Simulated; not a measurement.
# Pb4Au2, a composed functional: a self-consistent calculation at fixed positions

Program: an electronic-structure code (development build), plane waves with its own PAW datasets. The cell matches entry 1510272 of the Crystallography Open Database, at 1.036 times its volume per atom.

## Input

Lengths are in Å, energies in eV and positions fractional. Keys for the starting density, mixing and convergence are left out.

```yaml
crystal:
  lattice:
    - [0.0, 0.0, 5.722677]
    - [3.705825, -3.705825, 2.861338]
    - [3.705825, 3.705825, -2.861338]
  atoms:
    - { symbol: Pb, position: [0.658, 0.5, 0.816] }
    - { symbol: Pb, position: [0.158, 0.184, 0.5] }
    - { symbol: Pb, position: [0.342, 0.5, 0.184] }
    - { symbol: Pb, position: [0.842, 0.816, 0.5] }
    - { symbol: Au, position: [0.25, 0.0, 0.0] }
    - { symbol: Au, position: [0.75, 0.0, 0.0] }
kpoints:
  mp_grid: { grid: [4, 4, 4], shift: [0.0, 0.5, 0.5] }
magnetization:
  spin_polarized: false
scf:
  occupations: { method: fermi_dirac, width: 0.0427 }
  lower_state_search: "off"
hamiltonian:
  pseudopotentials: { kind: paw }
  xc: { exchange: { slater: 0.78, pbe: 0.22 }, correlation: pbe }
basis:
  ecutwfc: 420
```

## Result

- Free energy: -72085.0326 eV per cell, -12014.1721 eV per atom (its zero depends on the PAW datasets)
- Energy extrapolated to zero smearing: -72085.0193 eV per cell
- Valence electrons: 94
- k-points at the start of the run: 11
- Spin: not polarised

Electrons near each atom are the smooth valence density's integral over a sphere (radii in Å: Pb 1.40, Au 1.40). The spheres may overlap, only waves up to 11 Å⁻¹ are summed, and the values aren't ionic charges.

| Atom | Electrons |
|---|---|
| Pb 1 | 11.93 |
| Pb 2 | 11.93 |
| Pb 3 | 11.93 |
| Pb 4 | 11.93 |
| Au 5 | 17.77 |
| Au 6 | 17.77 |

Long-wave Fourier components of the smooth valence density, as its integral over the cell times exp(-iG·r), in electrons:

| h k l | d, Å | Re | Im |
|---|---|---|---|
| 0 1 0 | 5.241 | 18.9 | 0.00 |
| 0 0 1 | 5.241 | 18.9 | 0.00 |
| 0 1 1 | 3.706 | 12.9 | 0.00 |
| 0 1 -1 | 3.706 | 12.9 | 0.00 |
| 1 2 0 | 2.868 | -21.7 | 0.00 |
| 1 1 1 | 2.868 | 21.7 | 0.00 |
| 1 2 -1 | 2.868 | 21.7 | 0.00 |
| 1 -1 0 | 2.868 | 21.7 | 0.00 |
| 1 -1 -1 | 2.868 | -21.7 | 0.00 |
| 1 0 1 | 2.868 | -21.7 | 0.00 |
| 1 0 -2 | 2.868 | 21.7 | 0.00 |
| 1 1 -2 | 2.868 | -21.7 | 0.00 |
| 2 1 -1 | 2.861 | 5.92 | 0.00 |
| 0 2 0 | 2.620 | 24.5 | 0.00 |

This state isn't known to be the ground state.
